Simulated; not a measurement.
# SmCuGa3, r2SCAN: a self-consistent calculation at fixed positions

Program: an electronic-structure code (development build), plane waves with its own PAW datasets. The cell is strained, with displaced atoms. It was generated, and needn't be a real material.

## Input

Lengths are in Å, energies in eV and positions fractional. Keys for the starting density, mixing and convergence are left out.

```yaml
crystal:
  lattice:
    - [-0.043204, 4.1606, 0.171471]
    - [4.354988, -0.043204, 0.101834]
    - [2.026184, 1.840293, -4.963382]
  atoms:
    - { symbol: Sm, position: [0.153492, 0.159613, 0.701994], spin: 5.0 }
    - { symbol: Cu, position: [0.470074, 0.533069, 0.976812], spin: 1.0 }
    - { symbol: Ga, position: [0.887951, 0.40563, 0.235254], spin: 0.0 }
    - { symbol: Ga, position: [0.405858, 0.8561, 0.226088], spin: 0.0 }
    - { symbol: Ga, position: [0.733538, 0.728086, 0.516616], spin: 0.0 }
kpoints:
  mp_grid: { grid: [5, 5, 4], shift: [0.0, 0.0, 0.0] }
magnetization:
  spin_polarized: true
scf:
  occupations: { method: tetrahedron }
hamiltonian:
  pseudopotentials: { kind: paw }
  xc: r2scan
basis:
  ecutwfc: 500
```

## Result

- Free energy: -26262.1555 eV per cell, -5252.4311 eV per atom (its zero depends on the PAW datasets)
- Valence electrons: 74
- k-points at the start of the run: 51
- Spin: collinear
- Total spin moment of the cell: about 5.6 μB

Electrons near each atom are the smooth valence density's integral over a sphere (radii in Å: Sm 1.40, Cu 1.40, Ga 1.40). The spheres may overlap, only waves up to 11 Å⁻¹ are summed, and the values aren't ionic charges. The spin moments are the program's own, from other spheres that don't overlap.

| Atom | Electrons | Spin moment, μB |
|---|---|---|
| Sm 1 | 13.72 | 5.50 |
| Cu 2 | 18.82 | -0.01 |
| Ga 3 | 12.20 | -0.01 |
| Ga 4 | 12.22 | -0.01 |
| Ga 5 | 12.36 | -0.01 |

Long-wave Fourier components of the smooth valence density, as its integral over the cell times exp(-iG·r), in electrons:

| h k l | d, Å | Re | Im |
|---|---|---|---|
| 0 0 1 | 5.082 | 4.83 | -6.69 |
| 0 1 0 | 4.074 | -13.7 | 6.84 |
| 1 0 0 | 3.960 | -11.5 | -0.70 |
| 0 1 1 | 3.929 | -6.40 | 1.80 |
| 1 0 1 | 3.732 | -8.27 | -6.78 |
| 1 -1 0 | 3.038 | 13.6 | 7.51 |
| 1 1 1 | 2.968 | 13.9 | 3.21 |
| 0 1 -1 | 2.740 | -20.4 | -6.91 |
| 1 0 -1 | 2.740 | -21.0 | -12.2 |
| 1 1 0 | 2.675 | -0.46 | -26.2 |
| 1 -1 -1 | 2.639 | -0.81 | -20.5 |
| 0 1 2 | 2.610 | -16.9 | 8.22 |
| 1 -1 1 | 2.577 | 0.53 | 31.4 |
| 0 0 2 | 2.541 | -1.00 | -5.91 |

This state isn't known to be the ground state. An open f shell has many self-consistent states, and a run often ends in a higher one.
